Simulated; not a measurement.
# K2TeBr6, r2SCAN: a self-consistent calculation at fixed positions

Program: an electronic-structure code (development build), plane waves with its own PAW datasets. The cell is a known structure type with other elements put in, at an estimated volume, with no exact symmetry. It was generated, and needn't be a real material.

## Input

Lengths are in Å, energies in eV and positions fractional. Keys for the starting density, mixing and convergence are left out.

```yaml
crystal:
  lattice:
    - [0.03404253, 5.50971329, 5.63709468]
    - [5.42615896, 0.12188323, 5.54925398]
    - [5.48362088, 5.47933451, 0.06442131]
  atoms:
    - { symbol: K, position: [0.281812, 0.24383, 0.236927] }
    - { symbol: K, position: [0.733387, 0.79063, 0.751406] }
    - { symbol: Te, position: [0.032596, 0.013439, 0.978007] }
    - { symbol: Br, position: [0.750835, 0.284599, 0.21153] }
    - { symbol: Br, position: [0.284289, 0.688055, 0.250336] }
    - { symbol: Br, position: [0.274231, 0.791892, 0.707461] }
    - { symbol: Br, position: [0.690895, 0.244279, 0.771244] }
    - { symbol: Br, position: [0.237847, 0.257772, 0.747702] }
    - { symbol: Br, position: [0.756363, 0.766613, 0.232984] }
kpoints:
  mp_grid: { grid: [3, 3, 3], shift: [0.5, 0.0, 0.0] }
magnetization:
  spin_polarized: false
scf:
  occupations: { method: gaussian, width: 0.0594 }
  lower_state_search: "off"
hamiltonian:
  pseudopotentials: { kind: paw }
  xc: r2scan
basis:
  ecutwfc: 500
```

## Result

- Free energy: -26846.4014 eV per cell, -2982.9335 eV per atom (its zero depends on the PAW datasets)
- Energy extrapolated to zero smearing: -26846.4014 eV per cell
- Valence electrons: 76
- k-points at the start of the run: 14
- Spin: not polarised

Electrons near each atom are the smooth valence density's integral over a sphere (radii in Å: K 1.40, Te 1.40, Br 1.40). The spheres may overlap, only waves up to 11 Å⁻¹ are summed, and the values aren't ionic charges.

| Atom | Electrons |
|---|---|
| K 1 | 7.78 |
| K 2 | 7.77 |
| Te 3 | 13.76 |
| Br 4 | 6.04 |
| Br 5 | 6.00 |
| Br 6 | 6.05 |
| Br 7 | 6.01 |
| Br 8 | 6.11 |
| Br 9 | 6.04 |

Long-wave Fourier components of the smooth valence density, as its integral over the cell times exp(-iG·r), in electrons:

| h k l | d, Å | Re | Im |
|---|---|---|---|
| 1 1 1 | 6.408 | 13.8 | -1.94 |
| 1 0 0 | 6.354 | 7.52 | -2.58 |
| 0 0 1 | 6.310 | 15.3 | 1.72 |
| 0 1 0 | 6.221 | 14.3 | -1.82 |
| 1 1 0 | 5.559 | 8.23 | -1.13 |
| 0 1 1 | 5.437 | 9.39 | 2.90 |
| 1 0 1 | 5.431 | 9.54 | 1.90 |
| 2 1 1 | 3.940 | 14.5 | -9.72 |
| 1 0 -1 | 3.896 | 13.8 | -0.48 |
| 1 2 1 | 3.878 | 13.6 | 1.29 |
| 1 1 2 | 3.876 | 14.9 | -3.52 |
| 0 1 -1 | 3.832 | 13.7 | -9.18 |
| 1 -1 0 | 3.811 | 14.9 | -0.22 |
| 2 2 1 | 3.365 | 8.67 | -5.37 |

This state isn't known to be the ground state.
